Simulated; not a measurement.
# PtNiGa3, a composed functional: a self-consistent calculation at fixed positions

Program: an electronic-structure code (development build), plane waves with its own PAW datasets. The cell is a crystal's, with a point defect. It was generated, and needn't be a real material.

## Input

Lengths are in Å, energies in eV and positions fractional. Keys for the starting density, mixing and convergence are left out.

```yaml
crystal:
  lattice:
    - [4.187844, 0.03855, 0.025457]
    - [-2.060537, 3.641184, -0.018238]
    - [0.031187, -0.007795, 5.107658]
  atoms:
    - { symbol: Pt, position: [0.277762, 0.617728, 0.148733] }
    - { symbol: Ni, position: [0.667752, 0.295449, 0.855541] }
    - { symbol: Ga, position: [0.939708, 0.920141, 0.000195] }
    - { symbol: Ga, position: [0.402618, 0.646477, 0.628798] }
    - { symbol: Ga, position: [0.631146, 0.34003, 0.347937] }
kpoints:
  mp_grid: { grid: [5, 5, 4], shift: [0.5, 0.0, 0.0] }
magnetization:
  spin_polarized: false
scf:
  occupations: { method: fermi_dirac, width: 0.0265 }
  lower_state_search: "off"
hamiltonian:
  pseudopotentials: { kind: paw }
  xc: { exchange: slater, correlation: lyp }
basis:
  ecutwfc: 420
```

## Result

- Free energy: -28902.7729 eV per cell, -5780.5546 eV per atom (its zero depends on the PAW datasets)
- Energy extrapolated to zero smearing: -28902.7719 eV per cell
- Valence electrons: 75
- k-points at the start of the run: 51
- Spin: not polarised

Electrons near each atom are the smooth valence density's integral over a sphere (radii in Å: Pt 1.40, Ni 1.38, Ga 1.40). The spheres may overlap, only waves up to 11 Å⁻¹ are summed, and the values aren't ionic charges.

| Atom | Electrons |
|---|---|
| Pt 1 | 17.28 |
| Ni 2 | 17.81 |
| Ga 3 | 12.40 |
| Ga 4 | 12.21 |
| Ga 5 | 12.32 |

Long-wave Fourier components of the smooth valence density, as its integral over the cell times exp(-iG·r), in electrons:

| h k l | d, Å | Re | Im |
|---|---|---|---|
| 0 0 1 | 5.107 | 15.8 | -0.31 |
| 1 0 0 | 3.664 | -15.2 | 5.67 |
| 0 1 0 | 3.660 | -16.2 | -1.36 |
| 1 -1 0 | 3.606 | -9.28 | -0.90 |
| 1 0 1 | 2.990 | 3.09 | -0.08 |
| 0 1 -1 | 2.979 | 2.71 | -3.28 |
| 0 1 1 | 2.970 | 12.1 | 3.45 |
| 1 0 -1 | 2.964 | 20.5 | 8.22 |
| 1 -1 1 | 2.963 | 2.18 | -3.57 |
| 1 -1 -1 | 2.929 | -0.49 | -2.21 |
| 0 0 2 | 2.554 | -0.57 | 2.91 |
| 1 1 0 | 2.125 | 34.9 | 11.4 |
| 1 0 2 | 2.104 | -14.4 | -1.98 |
| 0 1 -2 | 2.097 | -15.8 | 3.83 |

This state isn't known to be the ground state.
